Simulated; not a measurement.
# La2GeMgO6, PBE: a self-consistent calculation at fixed positions

Program: an electronic-structure code (development build), plane waves with its own PAW datasets. The cell is strained, with displaced atoms. It was generated, and needn't be a real material.

## Input

Lengths are in Å, energies in eV and positions fractional. Keys for the starting density, mixing and convergence are left out.

```yaml
crystal:
  lattice:
    - [2.796518, 1.629312, 4.485386]
    - [-2.785416, 1.622415, 4.480969]
    - [-0.000422, -3.200932, 4.464985]
  atoms:
    - { symbol: La, position: [0.74521, 0.770866, 0.760277] }
    - { symbol: Ge, position: [0.502539, 0.453078, 0.534382] }
    - { symbol: Mg, position: [0.994092, 0.02625, 0.025393] }
    - { symbol: O, position: [0.695227, 0.251237, 0.780628] }
    - { symbol: O, position: [0.818012, 0.699662, 0.23649] }
    - { symbol: O, position: [0.244044, 0.801365, 0.69213] }
    - { symbol: O, position: [0.241773, 0.315917, 0.72062] }
    - { symbol: O, position: [0.761105, 0.201107, 0.318373] }
    - { symbol: O, position: [0.313709, 0.755809, 0.215613] }
    - { symbol: La, position: [0.227102, 0.231675, 0.247081] }
kpoints:
  mp_grid: { grid: [4, 4, 4], shift: [0.0, 0.5, 0.5] }
magnetization:
  spin_polarized: false
scf:
  occupations: { method: fermi_dirac, width: 0.0213 }
  lower_state_search: "off"
hamiltonian:
  pseudopotentials: { kind: paw }
  xc: pbe
basis:
  ecutwfc: 420
```

## Result

- Free energy: -22134.4862 eV per cell, -2213.4486 eV per atom (its zero depends on the PAW datasets)
- Energy extrapolated to zero smearing: -22134.4862 eV per cell
- Valence electrons: 82
- k-points at the start of the run: 32
- Spin: not polarised

Electrons near each atom are the smooth valence density's integral over a sphere (radii in Å: La 1.40, Ge 1.40, Mg 1.40, O 0.95). The spheres may overlap, only waves up to 11 Å⁻¹ are summed, and the values aren't ionic charges.

| Atom | Electrons |
|---|---|
| La 1 | 8.16 |
| Ge 2 | 15.32 |
| Mg 3 | 9.99 |
| O 4 | 5.82 |
| O 5 | 5.67 |
| O 6 | 5.68 |
| O 7 | 5.94 |
| O 8 | 5.83 |
| O 9 | 5.71 |
| La 10 | 8.21 |

Long-wave Fourier components of the smooth valence density, as its integral over the cell times exp(-iG·r), in electrons:

| h k l | d, Å | Re | Im |
|---|---|---|---|
| 1 0 0 | 4.559 | -3.15 | 0.12 |
| 0 1 0 | 4.546 | -1.39 | -4.33 |
| 0 0 1 | 4.531 | -4.90 | 1.11 |
| 1 1 1 | 4.477 | -10.5 | -2.82 |
| 1 1 0 | 3.933 | 16.4 | 2.74 |
| 0 1 1 | 3.916 | 16.4 | -0.12 |
| 1 0 1 | 3.915 | 15.8 | -5.04 |
| 1 -1 0 | 2.791 | 13.3 | -1.62 |
| 1 0 -1 | 2.791 | 13.7 | 6.24 |
| 0 1 -1 | 2.785 | 12.1 | 6.48 |
| 2 1 1 | 2.765 | 15.3 | 1.97 |
| 1 2 1 | 2.760 | 13.5 | 1.72 |
| 1 1 2 | 2.747 | 14.4 | -2.96 |
| 1 1 -1 | 2.378 | 0.61 | -4.38 |

This state isn't known to be the ground state.
